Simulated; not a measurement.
# Pt4Hg2Se6, r2SCAN: a self-consistent calculation at fixed positions

Program: an electronic-structure code (development build), plane waves with its own PAW datasets. The cell is strained, with displaced atoms. It was generated, and needn't be a real material.

## Input

Lengths are in Å, energies in eV and positions fractional. Keys for the starting density, mixing and convergence are left out.

```yaml
crystal:
  lattice:
    - [7.416574, -0.043004, -0.062628]
    - [-0.043004, 7.416525, -0.039663]
    - [-0.045136, -0.028585, 5.413584]
  atoms:
    - { symbol: Pt, position: [0.997759, 0.002319, 0.998177] }
    - { symbol: Pt, position: [0.494448, 0.998785, 0.998206] }
    - { symbol: Pt, position: [0.007106, 0.498863, 0.006898] }
    - { symbol: Pt, position: [0.505372, 0.509175, 0.988044] }
    - { symbol: Hg, position: [0.339723, 0.667834, 0.351718] }
    - { symbol: Hg, position: [0.672936, 0.329087, 0.634736] }
    - { symbol: Se, position: [0.820391, 0.182014, 0.243488] }
    - { symbol: Se, position: [0.825994, 0.636156, 0.252834] }
    - { symbol: Se, position: [0.370194, 0.181129, 0.246943] }
    - { symbol: Se, position: [0.178351, 0.812727, 0.755465] }
    - { symbol: Se, position: [0.62916, 0.807001, 0.760164] }
    - { symbol: Se, position: [0.179824, 0.353652, 0.767555] }
kpoints:
  mp_grid: { grid: [3, 3, 4], shift: [0.5, 0.0, 0.0] }
magnetization:
  spin_polarized: false
scf:
  occupations: { method: fermi_dirac }
  lower_state_search: "off"
hamiltonian:
  pseudopotentials: { kind: paw }
  xc: r2scan
basis:
  ecutwfc: 500
```

## Result

- Free energy: -110666.0722 eV per cell, -9222.1727 eV per atom (its zero depends on the PAW datasets)
- Energy extrapolated to zero smearing: -110665.9365 eV per cell
- Valence electrons: 208
- k-points at the start of the run: 19
- Spin: not polarised

Electrons near each atom are the smooth valence density's integral over a sphere (radii in Å: Pt 1.40, Hg 1.40, Se 1.40). The spheres may overlap, only waves up to 11 Å⁻¹ are summed, and the values aren't ionic charges.

| Atom | Electrons |
|---|---|
| Pt 1 | 16.91 |
| Pt 2 | 17.36 |
| Pt 3 | 17.37 |
| Pt 4 | 16.78 |
| Hg 5 | 18.52 |
| Hg 6 | 18.54 |
| Se 7 | 15.01 |
| Se 8 | 15.16 |
| Se 9 | 15.23 |
| Se 10 | 14.93 |
| Se 11 | 15.18 |
| Se 12 | 15.21 |

Long-wave Fourier components of the smooth valence density, as the integral over the cell of the density times exp(-iG·r), in electrons:

| h k l | d, Å | Re | Im |
|---|---|---|---|
| 0 1 0 | 7.416 | -13.2 | 0.57 |
| 1 0 0 | 7.415 | -12.7 | -0.02 |
| 0 0 1 | 5.413 | 42.9 | -0.20 |
| 1 -1 0 | 5.275 | -12.6 | 1.26 |
| 1 1 0 | 5.213 | 8.47 | -3.30 |
| 1 0 -1 | 4.407 | 3.38 | -1.96 |
| 0 1 -1 | 4.395 | 16.2 | 0.89 |
| 0 1 1 | 4.350 | 3.23 | 0.65 |
| 1 0 1 | 4.337 | 16.7 | -3.50 |
| 1 1 -1 | 3.792 | -21.6 | -1.69 |
| 1 -1 -1 | 3.786 | 16.3 | 0.71 |
| 1 -1 1 | 3.769 | 3.11 | 5.92 |
| 1 1 1 | 3.719 | -17.3 | 0.52 |
| 0 2 0 | 3.708 | -2.86 | -3.91 |

This state isn't known to be the ground state.
